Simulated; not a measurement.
# SrSn2Ag2, PBE: a self-consistent calculation at fixed positions

Program: an electronic-structure code (development build), plane waves with its own PAW datasets. The cell matches entry 7209363 of the Crystallography Open Database, at 0.996 times its volume per atom.

## Input

Lengths are in Å, energies in eV and positions fractional. Keys for the starting density, mixing and convergence are left out.

```yaml
crystal:
  lattice:
    - [0.0, 4.663077, 0.0]
    - [4.663077, 0.0, 0.0]
    - [2.331538, 2.331538, -5.856305]
  atoms:
    - { symbol: Sr, position: [0.0, 0.0, 0.0] }
    - { symbol: Sn, position: [0.381, 0.381, 0.238] }
    - { symbol: Sn, position: [0.619, 0.619, 0.762] }
    - { symbol: Ag, position: [0.75, 0.25, 0.5] }
    - { symbol: Ag, position: [0.25, 0.75, 0.5] }
kpoints:
  mp_grid: { grid: [4, 4, 3], shift: [0.5, 0.5, 0.5] }
magnetization:
  spin_polarized: false
scf:
  occupations: { method: fermi_dirac, width: 0.0326 }
  lower_state_search: "off"
hamiltonian:
  pseudopotentials: { kind: paw }
  xc: pbe
basis:
  ecutwfc: 420
```

## Result

- Free energy: -30775.4940 eV per cell, -6155.0988 eV per atom (its zero depends on the PAW datasets)
- Energy extrapolated to zero smearing: -30775.4866 eV per cell
- Valence electrons: 76
- k-points at the start of the run: 16
- Spin: not polarised

Electrons near each atom are the smooth valence density's integral over a sphere (radii in Å: Sr 1.40, Sn 1.40, Ag 1.40). The spheres may overlap, only waves up to 11 Å⁻¹ are summed, and the values aren't ionic charges.

| Atom | Electrons |
|---|---|
| Sr 1 | 7.99 |
| Sn 2 | 12.35 |
| Sn 3 | 12.35 |
| Ag 4 | 18.10 |
| Ag 5 | 18.10 |

Long-wave Fourier components of the smooth valence density, as its integral over the cell times exp(-iG·r), in electrons:

| h k l | d, Å | Re | Im |
|---|---|---|---|
| 0 0 1 | 5.856 | -24.3 | 0.00 |
| 0 1 0 | 4.332 | -8.93 | 0.00 |
| 1 0 0 | 4.332 | -8.93 | 0.00 |
| 0 1 1 | 4.332 | -8.93 | 0.00 |
| 1 0 1 | 4.332 | -8.93 | 0.00 |
| 1 1 1 | 3.297 | -4.27 | 0.00 |
| 1 -1 0 | 3.297 | -4.28 | 0.00 |
| 0 1 -1 | 2.994 | 14.7 | 0.00 |
| 1 0 -1 | 2.994 | 14.7 | 0.00 |
| 0 1 2 | 2.994 | 14.7 | 0.00 |
| 1 0 2 | 2.994 | 14.7 | 0.00 |
| 0 0 2 | 2.928 | 13.4 | 0.00 |
| 1 1 0 | 2.873 | 29.9 | 0.00 |
| 1 1 2 | 2.873 | 29.9 | 0.00 |

This state isn't known to be the ground state.
